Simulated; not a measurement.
# YbGe2Ir2, PBE +U: a self-consistent calculation at fixed positions

Program: an electronic-structure code (development build), plane waves with its own PAW datasets. The cell is a known structure type with other elements put in, then strained and with its atoms displaced. It was generated, and needn't be a real material.

## Input

Lengths are in Å, energies in eV and positions fractional. Keys for the starting density, mixing and convergence are left out.

```yaml
crystal:
  lattice:
    - [-0.092954, 4.343241, 0.00234]
    - [4.07516, -0.092954, -0.049227]
    - [2.048562, 2.122412, -5.044859]
  atoms:
    - { symbol: Yb, position: [0.000744, 0.976115, 0.011336] }
    - { symbol: Ge, position: [0.366046, 0.405708, 0.253134] }
    - { symbol: Ge, position: [0.588981, 0.611708, 0.787696] }
    - { symbol: Ir, position: [0.746915, 0.256687, 0.507809] }
    - { symbol: Ir, position: [0.256736, 0.758925, 0.515233] }
kpoints:
  mp_grid: { grid: [5, 5, 4], shift: [0.0, 0.5, 0.0] }
magnetization:
  spin_polarized: true
scf:
  occupations: { method: fermi_dirac }
hamiltonian:
  pseudopotentials: { kind: paw }
  xc: pbe
  hubbard:
    projectors: all-electron-ortho-atomic
    sites: [{ species: Yb, l: f, u_eff: 6.92 }]
basis:
  ecutwfc: 420
```

## Result

- Free energy: -46257.9438 eV per cell, -9251.5888 eV per atom (its zero depends on the PAW datasets)
- Energy extrapolated to zero smearing: -46257.9207 eV per cell
- Valence electrons: 86
- k-points at the start of the run: 51
- Spin: collinear, with every site's spin moment under 0.01 μB

Electrons near each atom are the smooth valence density's integral over a sphere (radii in Å: Yb 1.40, Ge 1.40, Ir 1.40). The spheres may overlap, only waves up to 11 Å⁻¹ are summed, and the values aren't ionic charges.

| Atom | Electrons |
|---|---|
| Yb 1 | 22.18 |
| Ge 2 | 13.55 |
| Ge 3 | 13.45 |
| Ir 4 | 16.09 |
| Ir 5 | 16.09 |

Eigenvalues of the Hubbard occupation matrices (spin up; spin down):

- Yb 1 4f: 0.99 0.99 0.99 0.99 1.00 1.00 1.00; 0.99 0.99 0.99 0.99 1.00 1.00 1.00

Long-wave Fourier components of the smooth valence density, as its integral over the cell times exp(-iG·r), in electrons:

| h k l | d, Å | Re | Im |
|---|---|---|---|
| 0 0 1 | 5.020 | -4.72 | 0.22 |
| 1 0 0 | 3.984 | 1.45 | -2.46 |
| 1 0 1 | 3.983 | 4.26 | -1.76 |
| 0 1 1 | 3.804 | 3.20 | 4.28 |
| 0 1 0 | 3.743 | 1.27 | 3.72 |
| 1 -1 0 | 3.037 | 15.4 | 0.47 |
| 1 1 1 | 2.906 | 15.9 | 2.99 |
| 1 0 -1 | 2.651 | 25.0 | 3.67 |
| 1 0 2 | 2.650 | 24.6 | -3.28 |
| 1 -1 -1 | 2.619 | 33.1 | 0.91 |
| 0 1 2 | 2.616 | 27.0 | -3.57 |
| 1 -1 1 | 2.578 | 34.2 | -3.77 |
| 0 1 -1 | 2.556 | 23.7 | 3.93 |
| 1 1 2 | 2.533 | 30.7 | -3.28 |

This state isn't known to be the ground state.
